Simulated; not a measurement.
# Ho2Si4Pt4, a composed functional: a self-consistent calculation at fixed positions

Program: an electronic-structure code (development build), plane waves with its own PAW datasets. The cell is strained, with displaced atoms. It was generated, and needn't be a real material.

## Input

Lengths are in Å, energies in eV and positions fractional. Keys for the starting density, mixing and convergence are left out.

```yaml
crystal:
  lattice:
    - [-2.058092, 6.266686, 4.844964]
    - [4.092009, 0.000943, -0.011392]
    - [2.059979, 2.129999, -4.896186]
  atoms:
    - { symbol: Ho, position: [0.005972, 0.001246, 0.995042] }
    - { symbol: Ho, position: [0.496199, 0.002077, 0.512476] }
    - { symbol: Si, position: [0.199515, 0.416692, 0.440669] }
    - { symbol: Si, position: [0.683089, 0.368285, 0.928011] }
    - { symbol: Si, position: [0.296157, 0.617014, 0.041542] }
    - { symbol: Si, position: [0.809486, 0.665673, 0.534142] }
    - { symbol: Pt, position: [0.379569, 0.258991, 0.851139] }
    - { symbol: Pt, position: [0.875112, 0.249131, 0.371783] }
    - { symbol: Pt, position: [0.132509, 0.752727, 0.608376] }
    - { symbol: Pt, position: [0.625284, 0.740986, 0.092945] }
kpoints:
  mp_grid: { grid: [3, 5, 4], shift: [0.5, 0.0, 0.0] }
magnetization:
  spin_polarized: false
scf:
  occupations: { method: fermi_dirac }
  lower_state_search: "off"
hamiltonian:
  pseudopotentials: { kind: paw }
  xc: { exchange: { pbe: 0.17, rpw86: 0.83 }, correlation: pbe }
basis:
  ecutwfc: 420
```

## Result

- Free energy: -75685.9276 eV per cell, -7568.5928 eV per atom (its zero depends on the PAW datasets)
- Energy extrapolated to zero smearing: -75685.2162 eV per cell
- Valence electrons: 130
- k-points at the start of the run: 31
- Spin: not polarised

Electrons near each atom are the smooth valence density's integral over a sphere (radii in Å: Ho 1.40, Si 1.40, Pt 1.40). The spheres may overlap, only waves up to 11 Å⁻¹ are summed, and the values aren't ionic charges.

| Atom | Electrons |
|---|---|
| Ho 1 | 18.97 |
| Ho 2 | 19.01 |
| Si 3 | 4.22 |
| Si 4 | 4.13 |
| Si 5 | 3.87 |
| Si 6 | 4.00 |
| Pt 7 | 17.41 |
| Pt 8 | 17.34 |
| Pt 9 | 17.42 |
| Pt 10 | 17.35 |

Long-wave Fourier components of the smooth valence density, as its integral over the cell times exp(-iG·r), in electrons:

| h k l | d, Å | Re | Im |
|---|---|---|---|
| 1 0 0 | 7.678 | -0.94 | -1.59 |
| 0 0 1 | 5.172 | -0.71 | 4.44 |
| 1 0 -1 | 4.877 | -23.7 | 8.74 |
| 1 0 1 | 3.873 | 25.3 | -1.68 |
| 2 0 0 | 3.839 | 25.1 | -0.61 |
| 1 -1 -1 | 3.781 | 29.2 | 0.22 |
| 0 1 0 | 3.766 | 24.8 | 0.22 |
| 0 1 1 | 3.622 | -0.96 | 3.14 |
| 1 -1 0 | 3.614 | 0.53 | -0.64 |
| 2 0 -1 | 3.522 | 1.33 | -5.91 |
| 2 -1 -1 | 3.201 | 0.65 | -2.03 |
| 1 1 0 | 3.188 | 1.82 | -0.09 |
| 1 1 1 | 2.931 | -11.6 | -5.23 |
| 2 -1 0 | 2.930 | -11.9 | 2.13 |

This state isn't known to be the ground state.
